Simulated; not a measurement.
# Mn6Si6Zr, PBE: a self-consistent calculation at fixed positions

Program: an electronic-structure code (development build), plane waves with its own PAW datasets. The cell is a known structure type with other elements put in, at an estimated volume. It was generated, and needn't be a real material.

## Input

Lengths are in Å, energies in eV and positions fractional. Keys for the starting density, mixing and convergence are left out.

```yaml
crystal:
  lattice:
    - [2.490914, 4.314387, 0.0]
    - [-2.490914, 4.314387, 0.0]
    - [0.0, 0.0, 7.851562]
  atoms:
    - { symbol: Mn, position: [0.5, 0.5, 0.252] }
    - { symbol: Mn, position: [0.5, 0.0, 0.252] }
    - { symbol: Mn, position: [0.0, 0.5, 0.252] }
    - { symbol: Mn, position: [0.0, 0.5, 0.748] }
    - { symbol: Mn, position: [0.5, 0.0, 0.748] }
    - { symbol: Mn, position: [0.5, 0.5, 0.748] }
    - { symbol: Si, position: [0.3333, 0.3334, 0.5] }
    - { symbol: Si, position: [0.6666, 0.6667, 0.5] }
    - { symbol: Zr, position: [0.0, 0.0, 0.5] }
    - { symbol: Si, position: [0.0, 0.0, 0.163] }
    - { symbol: Si, position: [0.0, 0.0, 0.837] }
    - { symbol: Si, position: [0.3333, 0.3334, 0.0] }
    - { symbol: Si, position: [0.6666, 0.6667, 0.0] }
kpoints:
  mp_grid: { grid: [4, 4, 3], shift: [0.0, 0.0, 0.5] }
magnetization:
  spin_polarized: false
scf:
  occupations: { method: gaussian, width: 0.1626 }
  lower_state_search: "off"
hamiltonian:
  pseudopotentials: { kind: paw }
  xc: pbe
basis:
  ecutwfc: 420
```

## Result

- Free energy: -31397.0650 eV per cell, -2415.1588 eV per atom (its zero depends on the PAW datasets)
- Energy extrapolated to zero smearing: -31396.9421 eV per cell
- Valence electrons: 126
- k-points at the start of the run: 14
- Spin: not polarised

Electrons near each atom are the smooth valence density's integral over a sphere (radii in Å: Mn 1.40, Si 1.40, Zr 1.40). The spheres may overlap, only waves up to 11 Å⁻¹ are summed, and the values aren't ionic charges.

| Atom | Electrons |
|---|---|
| Mn 1 | 15.16 |
| Mn 2 | 15.16 |
| Mn 3 | 15.16 |
| Mn 4 | 15.16 |
| Mn 5 | 15.16 |
| Mn 6 | 15.16 |
| Si 7 | 3.91 |
| Si 8 | 3.91 |
| Zr 9 | 10.15 |
| Si 10 | 3.53 |
| Si 11 | 3.53 |
| Si 12 | 3.64 |
| Si 13 | 3.64 |

Long-wave Fourier components of the smooth valence density, as its integral over the cell times exp(-iG·r), in electrons:

| h k l | d, Å | Re | Im |
|---|---|---|---|
| 0 0 1 | 7.852 | -8.25 | 0.00 |
| 0 1 0 | 4.314 | -16.6 | 0.00 |
| 1 0 0 | 4.314 | -16.6 | 0.00 |
| 1 1 0 | 4.314 | -16.6 | 0.00 |
| 0 0 2 | 3.926 | -58.4 | 0.00 |
| 0 1 1 | 3.781 | -5.28 | 0.00 |
| 0 1 -1 | 3.781 | -5.28 | 0.00 |
| 1 0 1 | 3.781 | -5.28 | 0.00 |
| 1 0 -1 | 3.781 | -5.28 | 0.00 |
| 1 1 1 | 3.781 | -5.28 | 0.00 |
| 1 1 -1 | 3.781 | -5.28 | 0.00 |
| 0 1 2 | 2.904 | 23.3 | 0.00 |
| 0 1 -2 | 2.904 | 23.3 | 0.00 |
| 1 0 2 | 2.904 | 23.3 | 0.00 |

This state isn't known to be the ground state.
